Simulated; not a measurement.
# Cd3Nb, PBE: a self-consistent calculation at fixed positions

Program: an electronic-structure code (development build), plane waves with its own PAW datasets. The cell is a known structure type with other elements put in, then strained and with its atoms displaced. It was generated, and needn't be a real material.

## Input

Lengths are in Å, energies in eV and positions fractional. Keys for the starting density, mixing and convergence are left out.

```yaml
crystal:
  lattice:
    - [4.537487, 0.161541, -0.02099]
    - [0.161541, 4.426775, 0.018881]
    - [-0.02099, 0.018881, 4.644647]
  atoms:
    - { symbol: Cd, position: [0.023416, 0.478987, 0.474475] }
    - { symbol: Cd, position: [0.552553, 0.002133, 0.503137] }
    - { symbol: Cd, position: [0.47155, 0.431031, 0.942607] }
    - { symbol: Nb, position: [0.963939, 0.971728, 0.055666] }
kpoints:
  mp_grid: { grid: [4, 4, 4], shift: [0.5, 0.0, 0.5] }
magnetization:
  spin_polarized: false
scf:
  occupations: { method: fermi_dirac }
  lower_state_search: "off"
hamiltonian:
  pseudopotentials: { kind: paw }
  xc: pbe
basis:
  ecutwfc: 420
```

## Result

- Free energy: -29314.0620 eV per cell, -7328.5155 eV per atom (its zero depends on the PAW datasets)
- Energy extrapolated to zero smearing: -29314.0138 eV per cell
- Valence electrons: 73
- k-points at the start of the run: 32
- Spin: not polarised

Electrons near each atom are the smooth valence density's integral over a sphere (radii in Å: Cd 1.40, Nb 1.40). The spheres may overlap, only waves up to 11 Å⁻¹ are summed, and the values aren't ionic charges.

| Atom | Electrons |
|---|---|
| Cd 1 | 18.76 |
| Cd 2 | 18.78 |
| Cd 3 | 18.75 |
| Nb 4 | 11.01 |

Long-wave Fourier components of the smooth valence density, as its integral over the cell times exp(-iG·r), in electrons:

| h k l | d, Å | Re | Im |
|---|---|---|---|
| 0 0 1 | 4.644 | -8.47 | 0.21 |
| 1 0 0 | 4.528 | -6.30 | 2.16 |
| 0 1 0 | 4.418 | -5.54 | -7.61 |
| 1 1 0 | 3.283 | -9.25 | 16.1 |
| 1 0 -1 | 3.258 | -7.92 | 6.54 |
| 1 0 1 | 3.227 | -5.80 | -13.2 |
| 0 1 1 | 3.215 | -3.38 | -6.79 |
| 0 1 -1 | 3.187 | -7.86 | 2.08 |
| 1 -1 0 | 3.054 | -6.13 | 4.93 |
| 1 1 -1 | 2.681 | 40.1 | 0.97 |
| 1 1 1 | 2.680 | 36.6 | 7.93 |
| 1 -1 -1 | 2.567 | 36.9 | -13.3 |
| 1 -1 1 | 2.537 | 39.7 | -5.65 |
| 0 0 2 | 2.322 | 33.0 | 7.13 |

This state isn't known to be the ground state.
